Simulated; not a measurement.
# Au2SrSi2, r2SCAN: a self-consistent calculation at fixed positions

Program: an electronic-structure code (development build), plane waves with its own PAW datasets. The cell matches entry 7209413 of the Crystallography Open Database, at 1.014 times its volume per atom.

## Input

Lengths are in Å, energies in eV and positions fractional. Keys for the starting density, mixing and convergence are left out.

```yaml
crystal:
  lattice:
    - [0.0, 4.389746, 0.0]
    - [4.389746, 0.0, 0.0]
    - [2.194873, 2.194873, -5.092908]
  atoms:
    - { symbol: Au, position: [0.75, 0.25, 0.5] }
    - { symbol: Au, position: [0.25, 0.75, 0.5] }
    - { symbol: Sr, position: [0.0, 0.0, 0.0] }
    - { symbol: Si, position: [0.363, 0.363, 0.274] }
    - { symbol: Si, position: [0.637, 0.637, 0.726] }
kpoints:
  mp_grid: { grid: [5, 5, 4], shift: [0.5, 0.5, 0.0] }
magnetization:
  spin_polarized: false
scf:
  occupations: { method: fermi_dirac, width: 0.0226 }
  lower_state_search: "off"
hamiltonian:
  pseudopotentials: { kind: paw }
  xc: r2scan
basis:
  ecutwfc: 500
```

## Result

- Free energy: -31162.4254 eV per cell, -6232.4851 eV per atom (its zero depends on the PAW datasets)
- Energy extrapolated to zero smearing: -31162.4234 eV per cell
- Valence electrons: 56
- k-points at the start of the run: 33
- Spin: not polarised

Electrons near each atom are the smooth valence density's integral over a sphere (radii in Å: Au 1.40, Sr 1.40, Si 1.40). The spheres may overlap, only waves up to 11 Å⁻¹ are summed, and the values aren't ionic charges.

| Atom | Electrons |
|---|---|
| Au 1 | 18.15 |
| Au 2 | 18.15 |
| Sr 3 | 8.06 |
| Si 4 | 3.53 |
| Si 5 | 3.53 |

Long-wave Fourier components of the smooth valence density, as its integral over the cell times exp(-iG·r), in electrons:

| h k l | d, Å | Re | Im |
|---|---|---|---|
| 0 0 1 | 5.093 | -25.2 | 0.00 |
| 0 1 0 | 4.031 | 3.59 | 0.00 |
| 0 1 1 | 4.031 | 3.59 | 0.00 |
| 1 0 0 | 4.031 | 3.59 | 0.00 |
| 1 0 1 | 4.031 | 3.59 | 0.00 |
| 1 1 1 | 3.104 | -17.1 | 0.00 |
| 1 -1 0 | 3.104 | -17.1 | 0.00 |
| 0 1 2 | 2.686 | 5.15 | 0.00 |
| 0 1 -1 | 2.686 | 5.15 | 0.00 |
| 1 0 2 | 2.686 | 5.15 | 0.00 |
| 1 0 -1 | 2.686 | 5.15 | 0.00 |
| 1 1 0 | 2.651 | 24.5 | 0.00 |
| 1 1 2 | 2.651 | 24.4 | 0.00 |
| 1 -1 1 | 2.651 | 24.5 | 0.00 |

This state isn't known to be the ground state.
